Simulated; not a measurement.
# Be6Pd6, PBE: a self-consistent calculation at fixed positions

Program: an electronic-structure code (development build), plane waves with its own PAW datasets. The cell is a slab in vacuum. It was generated, and needn't be a real material.

## Input

Lengths are in Å, energies in eV and positions fractional. Keys for the starting density, mixing and convergence are left out.

```yaml
crystal:
  lattice:
    - [2.889257, 0.0, 0.0]
    - [-0.218795, 2.87124, 0.0]
    - [0.0, 0.0, 28.329849]
  atoms:
    - { symbol: Be, position: [0.022289, 0.984875, 0.023525] }
    - { symbol: Be, position: [0.029345, 0.918718, 0.127306] }
    - { symbol: Be, position: [0.059527, 0.841698, 0.228916] }
    - { symbol: Be, position: [0.072687, 0.792325, 0.327169] }
    - { symbol: Be, position: [0.103124, 0.713658, 0.426886] }
    - { symbol: Be, position: [0.107692, 0.636762, 0.528282] }
    - { symbol: Pd, position: [0.534531, 0.413835, 0.075582] }
    - { symbol: Pd, position: [0.531274, 0.391401, 0.173524] }
    - { symbol: Pd, position: [0.550275, 0.326544, 0.276423] }
    - { symbol: Pd, position: [0.585761, 0.260418, 0.379408] }
    - { symbol: Pd, position: [0.621275, 0.18625, 0.478396] }
    - { symbol: Pd, position: [0.631664, 0.12543, 0.580655] }
kpoints:
  mp_grid: { grid: [6, 6, 1], shift: [0.5, 0.5, 0.0] }
magnetization:
  spin_polarized: false
scf:
  occupations: { method: fermi_dirac }
  lower_state_search: "off"
hamiltonian:
  pseudopotentials: { kind: paw }
  xc: pbe
basis:
  ecutwfc: 420
```

## Result

- Free energy: -42397.7635 eV per cell, -3533.1470 eV per atom (its zero depends on the PAW datasets)
- Energy extrapolated to zero smearing: -42397.6837 eV per cell
- Valence electrons: 120
- k-points at the start of the run: 18
- Spin: not polarised

Electrons near each atom are the smooth valence density's integral over a sphere (radii in Å: Be 1.31, Pd 1.40). The spheres may overlap, only waves up to 11 Å⁻¹ are summed, and the values aren't ionic charges.

| Atom | Electrons |
|---|---|
| Be 1 | 1.52 |
| Be 2 | 2.10 |
| Be 3 | 2.00 |
| Be 4 | 1.98 |
| Be 5 | 2.08 |
| Be 6 | 1.96 |
| Pd 7 | 17.42 |
| Pd 8 | 17.48 |
| Pd 9 | 17.49 |
| Pd 10 | 17.49 |
| Pd 11 | 17.47 |
| Pd 12 | 17.19 |

Long-wave Fourier components of the smooth valence density, as its integral over the cell times exp(-iG·r), in electrons:

| h k l | d, Å | Re | Im |
|---|---|---|---|
| 0 0 1 | 28.330 | -26.2 | -53.7 |
| 0 0 2 | 14.165 | 12.5 | -16.2 |
| 0 0 3 | 9.443 | -12.4 | -3.40 |
| 0 0 4 | 7.082 | -6.29 | -15.8 |
| 0 0 5 | 5.666 | 0.94 | -1.19 |
| 0 0 6 | 4.722 | -14.5 | -1.95 |
| 0 0 7 | 4.047 | 0.03 | -10.4 |
| 0 0 8 | 3.541 | -6.18 | 4.98 |
| 0 0 9 | 3.148 | -38.9 | -15.0 |
| 1 0 0 | 2.881 | -55.6 | 28.8 |
| 0 1 0 | 2.871 | -11.3 | -50.3 |
| 1 0 1 | 2.866 | 15.3 | 12.0 |
| 1 0 -1 | 2.866 | 1.42 | -43.9 |
| 0 1 1 | 2.857 | -44.1 | 37.8 |

This state isn't known to be the ground state.
